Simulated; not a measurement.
# O4Sm4S2, r2SCAN: a self-consistent calculation at fixed positions

Program: an electronic-structure code (development build), plane waves with its own PAW datasets. The cell matches entry 1525825 of the Crystallography Open Database, at 0.964 times its volume per atom.

## Input

Lengths are in Å, energies in eV and positions fractional. Keys for the starting density, mixing and convergence are left out.

```yaml
crystal:
  lattice:
    - [3.83917139, 0.0, 0.0]
    - [-1.91958569, 3.32481921, 0.0]
    - [0.0, 0.0, 13.25289469]
  atoms:
    - { symbol: O, position: [0.6667, 0.3333, 0.3135], spin: 0.0 }
    - { symbol: O, position: [0.6667, 0.3333, 0.8135], spin: 0.0 }
    - { symbol: O, position: [0.3333, 0.6667, 0.1865], spin: 0.0 }
    - { symbol: O, position: [0.3333, 0.6667, 0.6865], spin: 0.0 }
    - { symbol: Sm, position: [0.6667, 0.3333, 0.14015], spin: 5.0 }
    - { symbol: Sm, position: [0.6667, 0.3333, 0.64015], spin: 5.0 }
    - { symbol: Sm, position: [0.3333, 0.6667, 0.35985], spin: 5.0 }
    - { symbol: Sm, position: [0.3333, 0.6667, 0.85985], spin: 5.0 }
    - { symbol: S, position: [0.0, 0.0, 0.0], spin: 0.0 }
    - { symbol: S, position: [0.0, 0.0, 0.5], spin: 0.0 }
kpoints:
  mp_grid: { grid: [5, 5, 2], shift: [0.0, 0.0, 0.5] }
magnetization:
  spin_polarized: true
scf:
  occupations: { method: fermi_dirac, width: 0.0122 }
hamiltonian:
  pseudopotentials: { kind: paw }
  xc: r2scan
basis:
  ecutwfc: 500
```

## Result

- Free energy: -37139.5713 eV per cell, -3713.9571 eV per atom (its zero depends on the PAW datasets)
- Energy extrapolated to zero smearing: -37139.5713 eV per cell
- Valence electrons: 100
- k-points at the start of the run: 25 (the crystal's symmetry wasn't imposed)
- Spin: collinear
- Total spin moment of the cell: about 20.0 μB

Electrons near each atom are the smooth valence density's integral over a sphere (radii in Å: O 0.95, Sm 1.40, S 1.32). The spheres may overlap, only waves up to 11 Å⁻¹ are summed, and the values aren't ionic charges. The spin moments are the program's own, from other spheres that don't overlap.

| Atom | Electrons | Spin moment, μB |
|---|---|---|
| O 1 | 5.76 | -0.07 |
| O 2 | 5.76 | -0.07 |
| O 3 | 5.76 | -0.07 |
| O 4 | 5.76 | -0.07 |
| Sm 5 | 13.74 | 4.92 |
| Sm 6 | 13.74 | 4.92 |
| Sm 7 | 13.74 | 4.92 |
| Sm 8 | 13.74 | 4.92 |
| S 9 | 5.49 | -0.07 |
| S 10 | 5.49 | -0.07 |

Long-wave Fourier components of the smooth valence density, as its integral over the cell times exp(-iG·r), in electrons:

| h k l | d, Å | Re | Im |
|---|---|---|---|
| 0 0 2 | 6.626 | -16.0 | 0.00 |
| 1 0 0 | 3.325 | -22.5 | 0.00 |
| 1 -1 0 | 3.325 | -22.5 | 0.02 |
| 0 1 0 | 3.325 | -22.5 | 0.00 |
| 0 0 4 | 3.313 | -29.2 | 0.01 |
| 1 0 2 | 2.972 | 32.9 | -0.01 |
| 1 0 -2 | 2.972 | -2.77 | 0.01 |
| 1 -1 2 | 2.972 | -2.74 | -0.01 |
| 1 -1 -2 | 2.972 | 32.8 | 0.01 |
| 0 1 2 | 2.972 | -2.77 | -0.01 |
| 0 1 -2 | 2.972 | 32.9 | 0.01 |
| 1 0 4 | 2.347 | 19.8 | 0.00 |
| 1 0 -4 | 2.347 | 10.8 | 0.00 |
| 1 -1 4 | 2.347 | 10.8 | 0.01 |

This state isn't known to be the ground state. An open f shell has many self-consistent states, and a run often ends in a higher one.
